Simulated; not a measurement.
# Sb2In2, PBE: a self-consistent calculation at fixed positions

Program: an electronic-structure code (development build), plane waves with its own PAW datasets. The cell is strained, with displaced atoms. It was generated, and needn't be a real material.

## Input

Lengths are in Å, energies in eV and positions fractional. Keys for the starting density, mixing and convergence are left out.

```yaml
crystal:
  lattice:
    - [5.993787, 0.037181, 0.272131]
    - [0.03487, 5.453903, 0.092957]
    - [0.145927, 0.05315, 3.070065]
  atoms:
    - { symbol: Sb, position: [0.993982, 0.485623, 0.140085] }
    - { symbol: Sb, position: [0.501374, 0.969854, 0.801706] }
    - { symbol: In, position: [0.998914, 0.994524, 0.972156] }
    - { symbol: In, position: [0.491055, 0.510955, 0.022519] }
kpoints:
  mp_grid: { grid: [3, 4, 6], shift: [0.0, 0.0, 0.0] }
magnetization:
  spin_polarized: false
scf:
  occupations: { method: fermi_dirac, width: 0.0181 }
  lower_state_search: "off"
hamiltonian:
  pseudopotentials: { kind: paw }
  xc: pbe
basis:
  ecutwfc: 420
```

## Result

- Free energy: -24163.7315 eV per cell, -6040.9329 eV per atom (its zero depends on the PAW datasets)
- Energy extrapolated to zero smearing: -24163.7307 eV per cell
- Valence electrons: 56
- k-points at the start of the run: 38
- Spin: not polarised

Electrons near each atom are the smooth valence density's integral over a sphere (radii in Å: Sb 1.40, In 1.40). The spheres may overlap, only waves up to 11 Å⁻¹ are summed, and the values aren't ionic charges.

| Atom | Electrons |
|---|---|
| Sb 1 | 13.17 |
| Sb 2 | 13.19 |
| In 3 | 11.55 |
| In 4 | 11.58 |

Long-wave Fourier components of the smooth valence density, as its integral over the cell times exp(-iG·r), in electrons:

| h k l | d, Å | Re | Im |
|---|---|---|---|
| 1 0 0 | 5.974 | 0.01 | 0.05 |
| 0 1 0 | 5.451 | -0.15 | 2.31 |
| 1 1 0 | 4.047 | -2.82 | -3.07 |
| 1 -1 0 | 4.006 | -2.91 | 3.59 |
| 0 0 1 | 3.059 | 23.8 | 1.86 |
| 2 0 0 | 2.987 | 32.5 | 1.46 |
| 1 0 1 | 2.831 | 2.77 | -12.4 |
| 0 2 0 | 2.726 | 29.2 | 3.99 |
| 0 1 1 | 2.707 | -4.63 | 16.7 |
| 2 1 0 | 2.631 | -0.01 | 0.11 |
| 0 1 -1 | 2.630 | -0.61 | -14.8 |
| 1 0 -1 | 2.626 | 2.37 | 11.3 |
| 2 -1 0 | 2.608 | -0.06 | -2.82 |
| 1 1 1 | 2.550 | 5.93 | -1.98 |

This state isn't known to be the ground state.
